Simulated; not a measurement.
# Hg4Se3, r2SCAN: a self-consistent calculation at fixed positions

Program: an electronic-structure code (development build), plane waves with its own PAW datasets. The cell is a known structure type with other elements put in, at an estimated volume. It was generated, and needn't be a real material.

## Input

Lengths are in Å, energies in eV and positions fractional. Keys for the starting density, mixing and convergence are left out.

```yaml
crystal:
  lattice:
    - [2.065589, 3.5777, 0.0]
    - [-2.065589, 3.5777, 0.0]
    - [0.0, -2.385133, 13.004082]
  atoms:
    - { symbol: Hg, position: [0.142, 0.142, 0.426] }
    - { symbol: Hg, position: [0.858, 0.858, 0.574] }
    - { symbol: Hg, position: [0.287, 0.287, 0.861] }
    - { symbol: Hg, position: [0.713, 0.713, 0.139] }
    - { symbol: Se, position: [0.0, 0.0, 0.0] }
    - { symbol: Se, position: [0.426, 0.426, 0.278] }
    - { symbol: Se, position: [0.574, 0.574, 0.722] }
kpoints:
  mp_grid: { grid: [5, 5, 2], shift: [0.5, 0.5, 0.5] }
magnetization:
  spin_polarized: false
scf:
  occupations: { method: fermi_dirac }
  lower_state_search: "off"
hamiltonian:
  pseudopotentials: { kind: paw }
  xc: r2scan
basis:
  ecutwfc: 500
```

## Result

- Free energy: -71745.8031 eV per cell, -10249.4004 eV per atom (its zero depends on the PAW datasets)
- Energy extrapolated to zero smearing: -71745.7564 eV per cell
- Valence electrons: 128
- k-points at the start of the run: 15
- Spin: not polarised

Electrons near each atom are the smooth valence density's integral over a sphere (radii in Å: Hg 1.40, Se 1.40). The spheres may overlap, only waves up to 11 Å⁻¹ are summed, and the values aren't ionic charges.

| Atom | Electrons |
|---|---|
| Hg 1 | 18.45 |
| Hg 2 | 18.45 |
| Hg 3 | 18.39 |
| Hg 4 | 18.39 |
| Se 5 | 14.84 |
| Se 6 | 14.82 |
| Se 7 | 14.82 |

Long-wave Fourier components of the smooth valence density, as its integral over the cell times exp(-iG·r), in electrons:

| h k l | d, Å | Re | Im |
|---|---|---|---|
| 0 0 1 | 13.004 | 0.38 | 0.00 |
| 0 0 2 | 6.502 | 2.29 | 0.00 |
| 0 0 3 | 4.335 | -6.40 | 0.00 |
| 0 1 0 | 3.563 | 1.78 | 0.00 |
| 1 1 -1 | 3.563 | 1.79 | 0.00 |
| 1 0 0 | 3.563 | 1.78 | 0.00 |
| 0 1 -1 | 3.519 | -4.84 | 0.00 |
| 1 1 0 | 3.519 | -4.87 | 0.00 |
| 1 0 -1 | 3.519 | -4.84 | 0.00 |
| 0 1 1 | 3.359 | -3.50 | 0.00 |
| 1 1 -2 | 3.359 | -3.51 | 0.00 |
| 1 0 1 | 3.359 | -3.50 | 0.00 |
| 1 1 1 | 3.252 | -3.95 | 0.00 |
| 0 1 -2 | 3.252 | -3.93 | 0.00 |

This state isn't known to be the ground state.
